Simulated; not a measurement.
# Cu2Br8Al2, r2SCAN: a self-consistent calculation at fixed positions

Program: an electronic-structure code (development build), plane waves with its own PAW datasets. The cell is a crystal's, with a point defect. It was generated, and needn't be a real material.

## Input

Lengths are in Å, energies in eV and positions fractional. Keys for the starting density, mixing and convergence are left out.

```yaml
crystal:
  lattice:
    - [5.887804, -0.003146, -0.006922]
    - [-0.003146, 5.895139, -0.000712]
    - [-0.012807, -0.001318, 10.884135]
  atoms:
    - { symbol: Cu, position: [0.501269, 0.505335, 0.498532] }
    - { symbol: Cu, position: [0.498726, 0.497586, 0.007225] }
    - { symbol: Br, position: [0.49649, 0.982545, 0.2418] }
    - { symbol: Al, position: [0.993495, 0.513485, 0.745702] }
    - { symbol: Br, position: [0.757993, 0.232062, 0.372517] }
    - { symbol: Br, position: [0.218312, 0.260309, 0.625107] }
    - { symbol: Al, position: [0.264215, 0.760585, 0.370253] }
    - { symbol: Br, position: [0.77789, 0.734753, 0.630737] }
    - { symbol: Br, position: [0.75625, 0.782936, 0.128447] }
    - { symbol: Br, position: [0.224406, 0.734076, 0.869314] }
    - { symbol: Br, position: [0.271465, 0.233427, 0.123914] }
    - { symbol: Br, position: [0.807361, 0.254493, 0.864149] }
kpoints:
  mp_grid: { grid: [3, 3, 2], shift: [0.5, 0.0, 0.5] }
magnetization:
  spin_polarized: false
scf:
  occupations: { method: gaussian, width: 0.0132 }
  lower_state_search: "off"
hamiltonian:
  pseudopotentials: { kind: paw }
  xc: r2scan
basis:
  ecutwfc: 500
```

## Result

- Free energy: -36687.5313 eV per cell, -3057.2943 eV per atom (its zero depends on the PAW datasets)
- Energy extrapolated to zero smearing: -36687.5310 eV per cell
- Valence electrons: 100
- k-points at the start of the run: 9
- Spin: not polarised

Electrons near each atom are the smooth valence density's integral over a sphere (radii in Å: Cu 1.40, Br 1.40, Al 1.40). The spheres may overlap, only waves up to 11 Å⁻¹ are summed, and the values aren't ionic charges.

| Atom | Electrons |
|---|---|
| Cu 1 | 18.23 |
| Cu 2 | 18.16 |
| Br 3 | 6.40 |
| Al 4 | 2.48 |
| Br 5 | 6.13 |
| Br 6 | 6.14 |
| Al 7 | 1.80 |
| Br 8 | 6.20 |
| Br 9 | 6.15 |
| Br 10 | 6.15 |
| Br 11 | 6.15 |
| Br 12 | 6.14 |

Long-wave Fourier components of the smooth valence density, as the integral over the cell of the density times exp(-iG·r), in electrons:

| h k l | d, Å | Re | Im |
|---|---|---|---|
| 0 0 1 | 10.884 | 2.75 | -1.67 |
| 0 1 0 | 5.895 | -30.7 | -3.01 |
| 1 0 0 | 5.888 | -34.0 | 3.54 |
| 0 0 2 | 5.442 | 25.8 | -5.49 |
| 0 1 -1 | 5.184 | 3.31 | 10.0 |
| 1 0 -1 | 5.184 | -2.84 | -14.3 |
| 0 1 1 | 5.183 | -0.97 | -6.36 |
| 1 0 1 | 5.173 | 2.33 | 7.95 |
| 1 -1 0 | 4.168 | 30.1 | 2.33 |
| 1 1 0 | 4.164 | 23.8 | -0.36 |
| 1 0 -2 | 4.001 | -26.2 | -3.44 |
| 0 1 -2 | 3.999 | -38.4 | -0.46 |
| 0 1 2 | 3.998 | -32.0 | -0.28 |
| 1 0 2 | 3.992 | -32.4 | 1.69 |

This state isn't known to be the ground state.
